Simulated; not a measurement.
# SmSn3, PBE: a self-consistent calculation at fixed positions

Program: an electronic-structure code (development build), plane waves with its own PAW datasets. The cell is a known structure type with other elements put in, at an estimated volume. It was generated, and needn't be a real material.

## Input

Lengths are in Å, energies in eV and positions fractional. Keys for the starting density, mixing and convergence are left out.

```yaml
crystal:
  lattice:
    - [4.683461, 0.0, 0.0]
    - [0.0, 4.683461, 0.0]
    - [0.0, 0.0, 4.683461]
  atoms:
    - { symbol: Sm, position: [0.0, 0.0, 0.0] }
    - { symbol: Sn, position: [0.0, 0.5, 0.5] }
    - { symbol: Sn, position: [0.5, 0.0, 0.5] }
    - { symbol: Sn, position: [0.5, 0.5, 0.0] }
kpoints:
  mp_grid: { grid: [4, 4, 4], shift: [0.0, 0.0, 0.0] }
magnetization:
  spin_polarized: false
scf:
  occupations: { method: fermi_dirac, width: 0.0348 }
  lower_state_search: "off"
hamiltonian:
  pseudopotentials: { kind: paw }
  xc: pbe
basis:
  ecutwfc: 420
```

## Result

- Free energy: -26314.6421 eV per cell, -6578.6605 eV per atom (its zero depends on the PAW datasets)
- Energy extrapolated to zero smearing: -26314.5862 eV per cell
- Valence electrons: 58
- k-points at the start of the run: 10
- Spin: not polarised

Electrons near each atom are the smooth valence density's integral over a sphere (radii in Å: Sm 1.40, Sn 1.40). The spheres may overlap, only waves up to 11 Å⁻¹ are summed, and the values aren't ionic charges.

| Atom | Electrons |
|---|---|
| Sm 1 | 13.76 |
| Sn 2 | 12.23 |
| Sn 3 | 12.23 |
| Sn 4 | 12.23 |

Long-wave Fourier components of the smooth valence density, as its integral over the cell times exp(-iG·r), in electrons:

| h k l | d, Å | Re | Im |
|---|---|---|---|
| 0 0 1 | 4.684 | 1.13 | 0.00 |
| 0 1 0 | 4.684 | 1.13 | 0.00 |
| 1 0 0 | 4.684 | 1.13 | 0.00 |
| 0 1 1 | 3.312 | 0.59 | 0.00 |
| 0 1 -1 | 3.312 | 0.59 | 0.00 |
| 1 0 1 | 3.312 | 0.59 | 0.00 |
| 1 0 -1 | 3.312 | 0.59 | 0.00 |
| 1 1 0 | 3.312 | 0.59 | 0.00 |
| 1 -1 0 | 3.312 | 0.59 | 0.00 |
| 1 1 1 | 2.704 | 29.9 | 0.00 |
| 1 1 -1 | 2.704 | 29.9 | 0.00 |
| 1 -1 1 | 2.704 | 29.9 | 0.00 |
| 1 -1 -1 | 2.704 | 29.9 | 0.00 |
| 0 0 2 | 2.342 | 25.5 | 0.00 |

A later search on this cell and these settings reached a state 1.8 meV per atom lower, so the state above isn't the ground state.
